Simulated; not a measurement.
# Br2NC5H3, r2SCAN: a self-consistent calculation at fixed positions

Program: an electronic-structure code (development build), plane waves with its own PAW datasets. The cell is a known structure type with other elements put in, then strained and with its atoms displaced. It was generated, and needn't be a real material.

## Input

Lengths are in Å, energies in eV and positions fractional. Keys for the starting density, mixing and convergence are left out.

```yaml
crystal:
  lattice:
    - [-3.278163, 0.031334, 3.087917]
    - [3.175295, 0.00796, 2.974955]
    - [-0.080654, 8.426858, 3.085377]
  atoms:
    - { symbol: Br, position: [0.035115, 0.020603, 0.660457] }
    - { symbol: Br, position: [0.68883, 0.688052, 0.339784] }
    - { symbol: "N", position: [0.788943, 0.796769, 0.00014] }
    - { symbol: C, position: [0.740216, 0.734328, 0.869918] }
    - { symbol: C, position: [0.612129, 0.615723, 0.129526] }
    - { symbol: C, position: [0.521582, 0.520649, 0.857112] }
    - { symbol: C, position: [0.378557, 0.381232, 0.141379] }
    - { symbol: H, position: [0.500115, 0.486444, 0.748575] }
    - { symbol: H, position: [0.239259, 0.234144, 0.256495] }
    - { symbol: C, position: [0.346738, 0.345545, 0.000291] }
    - { symbol: H, position: [0.171076, 0.170985, 0.99862] }
kpoints:
  mp_grid: { grid: [4, 4, 2], shift: [0.5, 0.5, 0.0] }
magnetization:
  spin_polarized: false
scf:
  occupations: { method: fermi_dirac }
  lower_state_search: "off"
hamiltonian:
  pseudopotentials: { kind: paw }
  xc: r2scan
basis:
  ecutwfc: 500
```

## Result

- Free energy: -7275.4895 eV per cell, -661.4081 eV per atom (its zero depends on the PAW datasets)
- Energy extrapolated to zero smearing: -7275.4895 eV per cell
- Valence electrons: 42
- k-points at the start of the run: 16
- Spin: not polarised

Electrons near each atom are the smooth valence density's integral over a sphere (radii in Å: Br 1.40, N 1.02, C 1.06, H 0.66). The spheres may overlap, only waves up to 11 Å⁻¹ are summed, and the values aren't ionic charges.

| Atom | Electrons |
|---|---|
| Br 1 | 6.06 |
| Br 2 | 6.05 |
| N 3 | 5.62 |
| C 4 | 4.64 |
| C 5 | 4.70 |
| C 6 | 4.90 |
| C 7 | 4.79 |
| H 8 | 0.92 |
| H 9 | 0.86 |
| C 10 | 4.88 |
| H 11 | 0.90 |

Long-wave Fourier components of the smooth valence density, as its integral over the cell times exp(-iG·r), in electrons:

| h k l | d, Å | Re | Im |
|---|---|---|---|
| 0 0 1 | 8.406 | 12.3 | 0.03 |
| 1 0 1 | 4.357 | -5.83 | 6.55 |
| 1 0 0 | 4.327 | -5.97 | 6.34 |
| 0 1 1 | 4.209 | -5.83 | 6.12 |
| 0 0 2 | 4.203 | 0.82 | 0.04 |
| 0 1 0 | 4.200 | -5.73 | 6.52 |
| 1 0 2 | 3.531 | -6.27 | -2.98 |
| 1 0 -1 | 3.482 | -6.14 | -2.75 |
| 0 1 2 | 3.440 | -5.51 | -3.12 |
| 0 1 -1 | 3.425 | -5.75 | -2.82 |
| 1 -1 0 | 3.225 | 23.9 | -0.22 |
| 1 1 1 | 3.030 | -4.06 | 9.42 |
| 1 -1 1 | 3.018 | 9.82 | 0.29 |
| 1 -1 -1 | 3.004 | 9.05 | 0.25 |

This state isn't known to be the ground state.
